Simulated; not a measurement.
# YPd3, r2SCAN: a self-consistent calculation at fixed positions

Program: an electronic-structure code (development build), plane waves with its own PAW datasets. The cell is a known structure type with other elements put in, then strained and with its atoms displaced. It was generated, and needn't be a real material.

## Input

Lengths are in Å, energies in eV and positions fractional. Keys for the starting density, mixing and convergence are left out.

```yaml
crystal:
  lattice:
    - [4.151058, 0.034347, -0.0229]
    - [0.034347, 4.247058, -0.075671]
    - [-0.0229, -0.075671, 4.237609]
  atoms:
    - { symbol: "Y", position: [0.979812, 0.078536, 0.00864] }
    - { symbol: Pd, position: [0.979531, 0.436141, 0.532694] }
    - { symbol: Pd, position: [0.397048, 0.978381, 0.500432] }
    - { symbol: Pd, position: [0.460976, 0.559185, 0.982938] }
kpoints:
  mp_grid: { grid: [4, 4, 4], shift: [0.0, 0.0, 0.5] }
magnetization:
  spin_polarized: false
scf:
  occupations: { method: gaussian, width: 0.1055 }
  lower_state_search: "off"
hamiltonian:
  pseudopotentials: { kind: paw }
  xc: r2scan
basis:
  ecutwfc: 500
```

## Result

- Free energy: -24819.3756 eV per cell, -6204.8439 eV per atom (its zero depends on the PAW datasets)
- Energy extrapolated to zero smearing: -24819.3706 eV per cell
- Valence electrons: 65
- k-points at the start of the run: 32
- Spin: not polarised

Electrons near each atom are the smooth valence density's integral over a sphere (radii in Å: Y 1.40, Pd 1.40). The spheres may overlap, only waves up to 11 Å⁻¹ are summed, and the values aren't ionic charges.

| Atom | Electrons |
|---|---|
| Y 1 | 9.04 |
| Pd 2 | 17.40 |
| Pd 3 | 17.36 |
| Pd 4 | 17.30 |

Long-wave Fourier components of the smooth valence density, as its integral over the cell times exp(-iG·r), in electrons:

| h k l | d, Å | Re | Im |
|---|---|---|---|
| 0 1 0 | 4.245 | -6.04 | -1.92 |
| 0 0 1 | 4.235 | -7.00 | 4.12 |
| 1 0 0 | 4.151 | -4.03 | -9.36 |
| 0 1 -1 | 3.053 | -7.72 | 8.34 |
| 1 1 0 | 2.992 | -1.83 | -17.5 |
| 1 0 -1 | 2.980 | -8.15 | 2.53 |
| 1 0 1 | 2.949 | -8.02 | 4.21 |
| 0 1 1 | 2.946 | -6.86 | 1.09 |
| 1 -1 0 | 2.944 | -7.55 | 7.11 |
| 1 1 -1 | 2.482 | 27.5 | 9.97 |
| 1 -1 1 | 2.437 | 27.4 | 8.73 |
| 1 1 1 | 2.407 | 28.7 | 7.89 |
| 1 -1 -1 | 2.398 | 28.8 | 11.0 |
| 0 2 0 | 2.122 | 21.1 | -0.12 |

This state isn't known to be the ground state.
